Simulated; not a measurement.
# O6CdV2, r2SCAN: a self-consistent calculation at fixed positions

Program: an electronic-structure code (development build), plane waves with its own PAW datasets. The cell is a crystal's, with a point defect. It was generated, and needn't be a real material. It carries a charge of -1 e.

## Input

Lengths are in Å, energies in eV and positions fractional. Keys for the starting density, mixing and convergence are left out.

```yaml
crystal:
  lattice:
    - [-0.010735, 3.618231, 0.003916]
    - [4.733944, -1.823194, 0.003088]
    - [2.635195, -0.014969, -6.532427]
  atoms:
    - { symbol: O, position: [0.296907, 0.602674, 0.562371], spin: 0.0 }
    - { symbol: O, position: [0.694055, 0.378142, 0.44057], spin: 0.0 }
    - { symbol: Cd, position: [0.011165, 0.996594, 0.005917], spin: 0.0 }
    - { symbol: V, position: [0.179417, 0.367141, 0.3674], spin: 2.0 }
    - { symbol: V, position: [0.811208, 0.623071, 0.641023], spin: 2.0 }
    - { symbol: O, position: [0.332886, 0.663823, 0.119171], spin: 0.0 }
    - { symbol: O, position: [0.671848, 0.337697, 0.871961], spin: 0.0 }
    - { symbol: O, position: [0.021179, 0.056065, 0.300269], spin: 0.0 }
    - { symbol: O, position: [0.97125, 0.93736, 0.701496], spin: 0.0 }
kpoints:
  mp_grid: { grid: [5, 4, 3], shift: [0.0, 0.5, 0.0] }
magnetization:
  spin_polarized: true
scf:
  occupations: { method: fermi_dirac }
hamiltonian:
  pseudopotentials: { kind: paw }
  xc: r2scan
total_charge: -1
basis:
  ecutwfc: 500
```

## Result

- Free energy: -17509.6514 eV per cell, -1945.5168 eV per atom (its zero depends on the PAW datasets)
- Energy extrapolated to zero smearing: -17509.6046 eV per cell
- Valence electrons: 83
- k-points at the start of the run: 30
- Spin: collinear
- Total spin moment of the cell: about 1.0 μB

Electrons near each atom are the smooth valence density's integral over a sphere (radii in Å: O 0.95, Cd 1.40, V 1.40). The spheres may overlap, only waves up to 11 Å⁻¹ are summed, and the values aren't ionic charges. The spin moments are the program's own, from other spheres that don't overlap.

| Atom | Electrons | Spin moment, μB |
|---|---|---|
| O 1 | 5.81 | -0.03 |
| O 2 | 5.81 | -0.02 |
| Cd 3 | 18.67 | 0.00 |
| V 4 | 13.90 | 0.46 |
| V 5 | 14.16 | 0.34 |
| O 6 | 5.70 | -0.01 |
| O 7 | 5.76 | -0.03 |
| O 8 | 5.76 | -0.03 |
| O 9 | 5.76 | -0.02 |

Long-wave Fourier components of the smooth valence density, as the integral over the cell of the density times exp(-iG·r), in electrons:

| h k l | d, Å | Re | Im |
|---|---|---|---|
| 0 0 1 | 6.535 | -2.84 | 0.03 |
| 0 1 1 | 4.502 | 15.0 | -0.01 |
| 0 1 0 | 4.387 | -1.47 | -0.31 |
| 1 -1 0 | 3.350 | 21.9 | -1.11 |
| 1 0 0 | 3.339 | 23.0 | -0.60 |
| 0 1 2 | 3.269 | 30.1 | -0.73 |
| 0 0 2 | 3.268 | 10.8 | -0.96 |
| 1 -1 -1 | 3.174 | -9.33 | -1.00 |
| 1 0 1 | 3.158 | -9.39 | -1.62 |
| 0 1 -1 | 3.140 | 30.9 | 2.73 |
| 1 -1 1 | 2.821 | 21.4 | -1.80 |
| 1 0 -1 | 2.818 | 20.2 | -0.22 |
| 1 -1 -2 | 2.529 | 4.65 | 0.91 |
| 1 0 2 | 2.518 | 4.16 | -2.42 |

This state isn't known to be the ground state.
